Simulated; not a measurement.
# Co6Hg2, PBE: a self-consistent calculation at fixed positions

Program: an electronic-structure code (development build), plane waves with its own PAW datasets. The cell is a known structure type with other elements put in, then strained and with its atoms displaced. It was generated, and needn't be a real material.

## Input

Lengths are in Å, energies in eV and positions fractional. Keys for the starting density, mixing and convergence are left out.

```yaml
crystal:
  lattice:
    - [2.824587, 4.843113, -0.018049]
    - [-2.770339, 4.811793, -0.013387]
    - [-0.003751, -0.014605, 4.474964]
  atoms:
    - { symbol: Co, position: [0.792441, 0.785065, 0.199525] }
    - { symbol: Co, position: [0.121061, 0.648546, 0.713199] }
    - { symbol: Co, position: [0.38536, 0.785555, 0.288902] }
    - { symbol: Co, position: [0.186589, 0.127673, 0.801096] }
    - { symbol: Co, position: [0.885998, 0.333239, 0.214148] }
    - { symbol: Co, position: [0.709837, 0.164504, 0.720283] }
    - { symbol: Hg, position: [0.290233, 0.390222, 0.263765] }
    - { symbol: Hg, position: [0.62903, 0.673801, 0.791039] }
kpoints:
  mp_grid: { grid: [4, 4, 4], shift: [0.0, 0.0, 0.5] }
magnetization:
  spin_polarized: false
scf:
  occupations: { method: fermi_dirac }
  lower_state_search: "off"
hamiltonian:
  pseudopotentials: { kind: paw }
  xc: pbe
basis:
  ecutwfc: 420
```

## Result

- Free energy: -58375.5523 eV per cell, -7296.9440 eV per atom (its zero depends on the PAW datasets)
- Energy extrapolated to zero smearing: -58375.1287 eV per cell
- Valence electrons: 142
- k-points at the start of the run: 32
- Spin: not polarised

Electrons near each atom are the smooth valence density's integral over a sphere (radii in Å: Co 1.39, Hg 1.40). The spheres may overlap, only waves up to 11 Å⁻¹ are summed, and the values aren't ionic charges.

| Atom | Electrons |
|---|---|
| Co 1 | 16.81 |
| Co 2 | 16.49 |
| Co 3 | 16.63 |
| Co 4 | 16.44 |
| Co 5 | 16.61 |
| Co 6 | 16.24 |
| Hg 7 | 18.88 |
| Hg 8 | 19.05 |

Long-wave Fourier components of the smooth valence density, as its integral over the cell times exp(-iG·r), in electrons:

| h k l | d, Å | Re | Im |
|---|---|---|---|
| 1 0 0 | 4.864 | 1.49 | 0.76 |
| 1 1 0 | 4.827 | -9.00 | -9.78 |
| 0 1 0 | 4.817 | -12.0 | 8.78 |
| 0 0 1 | 4.475 | 5.54 | -0.34 |
| 1 0 -1 | 3.301 | 6.14 | 5.54 |
| 1 1 -1 | 3.292 | -4.91 | -20.8 |
| 1 0 1 | 3.286 | 1.24 | 9.48 |
| 0 1 -1 | 3.282 | -1.88 | -14.1 |
| 0 1 1 | 3.276 | 4.84 | 11.7 |
| 1 1 1 | 3.271 | -13.0 | -1.27 |
| 2 1 0 | 2.803 | -1.06 | 8.80 |
| 1 -1 0 | 2.797 | -0.65 | 17.6 |
| 1 2 0 | 2.776 | 4.38 | -18.5 |
| 2 0 0 | 2.432 | -32.8 | -1.94 |

This state isn't known to be the ground state.
